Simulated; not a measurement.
# PdTbSn, a composed functional: a self-consistent calculation at fixed positions

Program: an electronic-structure code (development build), plane waves with its own PAW datasets. The cell is a known structure type with other elements put in, at an estimated volume. It was generated, and needn't be a real material.

## Input

Lengths are in Å, energies in eV and positions fractional. Keys for the starting density, mixing and convergence are left out.

```yaml
crystal:
  lattice:
    - [0.0, 3.310585, 3.310585]
    - [3.310585, 0.0, 3.310585]
    - [3.310585, 3.310585, 0.0]
  atoms:
    - { symbol: Pd, position: [0.25, 0.25, 0.25] }
    - { symbol: Tb, position: [0.5, 0.5, 0.5] }
    - { symbol: Sn, position: [0.0, 0.0, 0.0] }
kpoints:
  mp_grid: { grid: [3, 3, 3], shift: [0, 0, 0] }
magnetization:
  spin_polarized: false
scf:
  occupations: { method: gaussian, width: 0.0795 }
hamiltonian:
  pseudopotentials: { kind: paw }
  xc:
    exchange: pbe
    correlation: pbe
    exx: { coeff: 0.251, omega: 0.109 }
basis:
  ecutwfc: 420
```

## Result

The hybrid ran on the mesh above. Its free energy and density were then corrected to a 5×5×5 mesh, by adding the change that a PBE run showed between the two meshes.

- Free energy: -22944.8426 eV per cell, -7648.2809 eV per atom (its zero depends on the PAW datasets)
- Valence electrons: 51
- Spin: not polarised

Electrons near each atom are the smooth valence density's integral over a sphere (radii in Å: Pd 1.40, Tb 1.40, Sn 1.40). The spheres may overlap, only waves up to 11 Å⁻¹ are summed, and the values aren't ionic charges.

| Atom | Electrons |
|---|---|
| Pd 1 | 17.46 |
| Tb 2 | 16.68 |
| Sn 3 | 12.30 |

Long-wave Fourier components of the smooth valence density, as the integral over the cell of the density times exp(-iG·r), in electrons:

| h k l | d, Å | Re | Im |
|---|---|---|---|
| 0 0 1 | 3.823 | -3.68 | -13.7 |
| 0 1 0 | 3.823 | -3.66 | -13.7 |
| 1 0 0 | 3.823 | -3.66 | -13.7 |
| 1 1 1 | 3.823 | -3.66 | 13.7 |
| 0 1 1 | 3.311 | 8.56 | 0.00 |
| 1 0 1 | 3.311 | 8.56 | 0.00 |
| 1 1 0 | 3.311 | 8.56 | 0.00 |
| 0 1 -1 | 2.341 | 24.6 | -0.01 |
| 1 0 -1 | 2.341 | 24.6 | -0.01 |
| 1 1 2 | 2.341 | 24.6 | 0.01 |
| 1 2 1 | 2.341 | 24.6 | 0.00 |
| 1 -1 0 | 2.341 | 24.6 | 0.00 |
| 2 1 1 | 2.341 | 24.6 | 0.00 |
| 1 1 -1 | 1.996 | -2.44 | -7.27 |

A later search on this cell and these settings reached a lower state, so the state above isn't the ground state. Spin polarisation was switched off, and a magnetic state may lie much lower.
